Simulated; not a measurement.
# NbGa5Ir, a composed functional: a self-consistent calculation at fixed positions

Program: an electronic-structure code (development build), plane waves with its own PAW datasets. The cell is a known structure type with other elements put in, then strained and with its atoms displaced. It was generated, and needn't be a real material.

## Input

Lengths are in Å, energies in eV and positions fractional. Keys for the starting density, mixing and convergence are left out.

```yaml
crystal:
  lattice:
    - [4.171584, -0.040811, 0.004944]
    - [-0.040811, 4.138755, -0.022268]
    - [0.007725, -0.034792, 6.460664]
  atoms:
    - { symbol: Nb, position: [0.988001, 0.992148, 0.005411] }
    - { symbol: Ga, position: [0.990562, 0.480741, 0.294182] }
    - { symbol: Ga, position: [0.510583, 0.014821, 0.338525] }
    - { symbol: Ga, position: [0.006185, 0.509221, 0.691179] }
    - { symbol: Ga, position: [0.483885, 0.98404, 0.678352] }
    - { symbol: Ga, position: [0.493789, 0.461733, 0.001545] }
    - { symbol: Ir, position: [0.984915, 0.980499, 0.512865] }
kpoints:
  mp_grid: { grid: [3, 3, 2], shift: [0, 0, 0] }
magnetization:
  spin_polarized: false
scf:
  occupations: { method: fermi_dirac }
hamiltonian:
  pseudopotentials: { kind: paw }
  xc:
    exchange: pbe
    correlation: pbe
    exx: { coeff: 0.143, omega: 0.172 }
basis:
  ecutwfc: 420
```

## Result

The hybrid ran on the mesh above. Its free energy and density were then corrected to a 4×4×3 mesh, by adding the change that a PBE run showed between the two meshes.

- Free energy: -35406.1588 eV per cell, -5058.0227 eV per atom (its zero depends on the PAW datasets)
- Valence electrons: 95
- k-points at the start of the run: 10
- Spin: not polarised

Electrons near each atom are the smooth valence density's integral over a sphere (radii in Å: Nb 1.40, Ga 1.40, Ir 1.40). The spheres may overlap, only waves up to 11 Å⁻¹ are summed, and the values aren't ionic charges.

| Atom | Electrons |
|---|---|
| Nb 1 | 11.21 |
| Ga 2 | 12.39 |
| Ga 3 | 12.64 |
| Ga 4 | 12.54 |
| Ga 5 | 12.72 |
| Ga 6 | 12.08 |
| Ir 7 | 16.77 |

Long-wave Fourier components of the smooth valence density, as its integral over the cell times exp(-iG·r), in electrons:

| h k l | d, Å | Re | Im |
|---|---|---|---|
| 0 0 1 | 6.460 | -11.0 | 0.98 |
| 1 0 0 | 4.171 | 11.3 | 1.36 |
| 0 1 0 | 4.138 | 11.5 | -1.08 |
| 1 0 1 | 3.508 | -7.87 | -0.81 |
| 0 1 -1 | 3.502 | -12.8 | -4.70 |
| 1 0 -1 | 3.501 | -12.5 | -0.81 |
| 0 1 1 | 3.468 | -19.6 | -1.72 |
| 0 0 2 | 3.230 | 2.33 | -2.75 |
| 1 -1 0 | 2.967 | -10.7 | -1.75 |
| 1 1 0 | 2.909 | -10.8 | 4.26 |
| 1 -1 1 | 2.706 | 19.6 | -1.01 |
| 1 -1 -1 | 2.687 | 18.5 | -1.49 |
| 1 1 -1 | 2.659 | 18.4 | 1.09 |
| 1 1 1 | 2.647 | 19.0 | 1.50 |

This state isn't known to be the ground state.
